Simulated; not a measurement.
# MnCoS2, r2SCAN: a self-consistent calculation at fixed positions

Program: an electronic-structure code (development build), plane waves with its own PAW datasets. The cell is a known structure type with other elements put in, at an estimated volume. It was generated, and needn't be a real material.

## Input

Lengths are in Å, energies in eV and positions fractional. Keys for the starting density, mixing and convergence are left out.

```yaml
crystal:
  lattice:
    - [1.6910231, 2.92893187, 0.0]
    - [-1.6910231, 2.92893187, 0.0]
    - [0.0, -1.95262158, 6.60182804]
  atoms:
    - { symbol: Mn, position: [0.156, 0.156, 0.468] }
    - { symbol: Co, position: [0.0, 0.0, 0.0] }
    - { symbol: S, position: [0.2713, 0.2713, 0.8139] }
    - { symbol: S, position: [0.7341, 0.7341, 0.2023] }
kpoints:
  mp_grid: { grid: [6, 6, 3], shift: [0.5, 0.5, 0.0] }
magnetization:
  spin_polarized: false
scf:
  occupations: { method: methfessel_paxton, width: 0.0721 }
  lower_state_search: "off"
hamiltonian:
  pseudopotentials: { kind: paw }
  xc: r2scan
basis:
  ecutwfc: 500
```

## Result

- Free energy: -10846.3008 eV per cell, -2711.5752 eV per atom (its zero depends on the PAW datasets)
- Energy extrapolated to zero smearing: -10846.3010 eV per cell
- Valence electrons: 44
- k-points at the start of the run: 33
- Spin: not polarised

Electrons near each atom are the smooth valence density's integral over a sphere (radii in Å: Mn 1.40, Co 1.39, S 1.32). The spheres may overlap, only waves up to 11 Å⁻¹ are summed, and the values aren't ionic charges.

| Atom | Electrons |
|---|---|
| Mn 1 | 14.09 |
| Co 2 | 16.92 |
| S 3 | 5.45 |
| S 4 | 5.42 |

Long-wave Fourier components of the smooth valence density, as its integral over the cell times exp(-iG·r), in electrons:

| h k l | d, Å | Re | Im |
|---|---|---|---|
| 0 0 1 | 6.602 | 5.83 | -2.86 |
| 0 0 2 | 3.301 | 18.6 | 4.72 |
| 1 0 0 | 2.897 | 17.4 | -8.41 |
| 0 1 0 | 2.897 | 17.4 | -8.41 |
| 1 1 -1 | 2.897 | 17.4 | 8.41 |
| 1 0 -1 | 2.809 | 3.95 | 9.01 |
| 0 1 -1 | 2.809 | 3.95 | 9.01 |
| 1 1 0 | 2.809 | 3.95 | -9.01 |
| 1 0 1 | 2.521 | 8.04 | 6.30 |
| 1 1 -2 | 2.521 | 8.04 | -6.30 |
| 0 1 1 | 2.521 | 8.04 | 6.30 |
| 1 0 -2 | 2.355 | 10.9 | -8.70 |
| 0 1 -2 | 2.355 | 10.9 | -8.70 |
| 1 1 1 | 2.355 | 10.9 | 8.70 |

This state isn't known to be the ground state.
